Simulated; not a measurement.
# DyPd2Ga2, LDA: a self-consistent calculation at fixed positions

Program: an electronic-structure code (development build), plane waves with its own PAW datasets. The cell is a known structure type with other elements put in, at an estimated volume. It was generated, and needn't be a real material.

## Input

Lengths are in Å, energies in eV and positions fractional. Keys for the starting density, mixing and convergence are left out.

```yaml
crystal:
  lattice:
    - [0.0, 4.249921, 0.0]
    - [4.249921, 0.0, 0.0]
    - [2.124961, 2.124961, -5.24765]
  atoms:
    - { symbol: Dy, position: [0.0, 0.0, 0.0] }
    - { symbol: Pd, position: [0.75, 0.25, 0.5] }
    - { symbol: Pd, position: [0.25, 0.75, 0.5] }
    - { symbol: Ga, position: [0.3814, 0.3814, 0.2372] }
    - { symbol: Ga, position: [0.6186, 0.6186, 0.7628] }
kpoints:
  mp_grid: { grid: [5, 5, 4], shift: [0.0, 0.0, 0.5] }
magnetization:
  spin_polarized: false
scf:
  occupations: { method: fermi_dirac }
  lower_state_search: "off"
hamiltonian:
  pseudopotentials: { kind: paw }
  xc: lda
basis:
  ecutwfc: 420
```

## Result

- Free energy: -31494.3257 eV per cell, -6298.8651 eV per atom (its zero depends on the PAW datasets)
- Energy extrapolated to zero smearing: -31493.8926 eV per cell
- Valence electrons: 82
- k-points at the start of the run: 30
- Spin: not polarised

Electrons near each atom are the smooth valence density's integral over a sphere (radii in Å: Dy 1.40, Pd 1.40, Ga 1.40). The spheres may overlap, only waves up to 11 Å⁻¹ are summed, and the values aren't ionic charges.

| Atom | Electrons |
|---|---|
| Dy 1 | 17.80 |
| Pd 2 | 17.40 |
| Pd 3 | 17.40 |
| Ga 4 | 12.32 |
| Ga 5 | 12.32 |

Long-wave Fourier components of the smooth valence density, as its integral over the cell times exp(-iG·r), in electrons:

| h k l | d, Å | Re | Im |
|---|---|---|---|
| 0 0 1 | 5.248 | -12.5 | 0.00 |
| 0 1 0 | 3.939 | -0.32 | 0.00 |
| 1 0 0 | 3.939 | -0.32 | 0.00 |
| 0 1 1 | 3.939 | -0.32 | 0.00 |
| 1 0 1 | 3.939 | -0.32 | 0.00 |
| 1 1 1 | 3.005 | 7.56 | 0.00 |
| 1 -1 0 | 3.005 | 7.55 | 0.00 |
| 0 1 -1 | 2.701 | 22.2 | 0.00 |
| 1 0 -1 | 2.701 | 22.2 | 0.00 |
| 0 1 2 | 2.701 | 22.2 | 0.00 |
| 1 0 2 | 2.701 | 22.2 | 0.00 |
| 0 0 2 | 2.624 | 15.4 | 0.00 |
| 1 1 0 | 2.608 | 33.2 | 0.00 |
| 1 -1 1 | 2.608 | 33.2 | 0.00 |

This state isn't known to be the ground state.
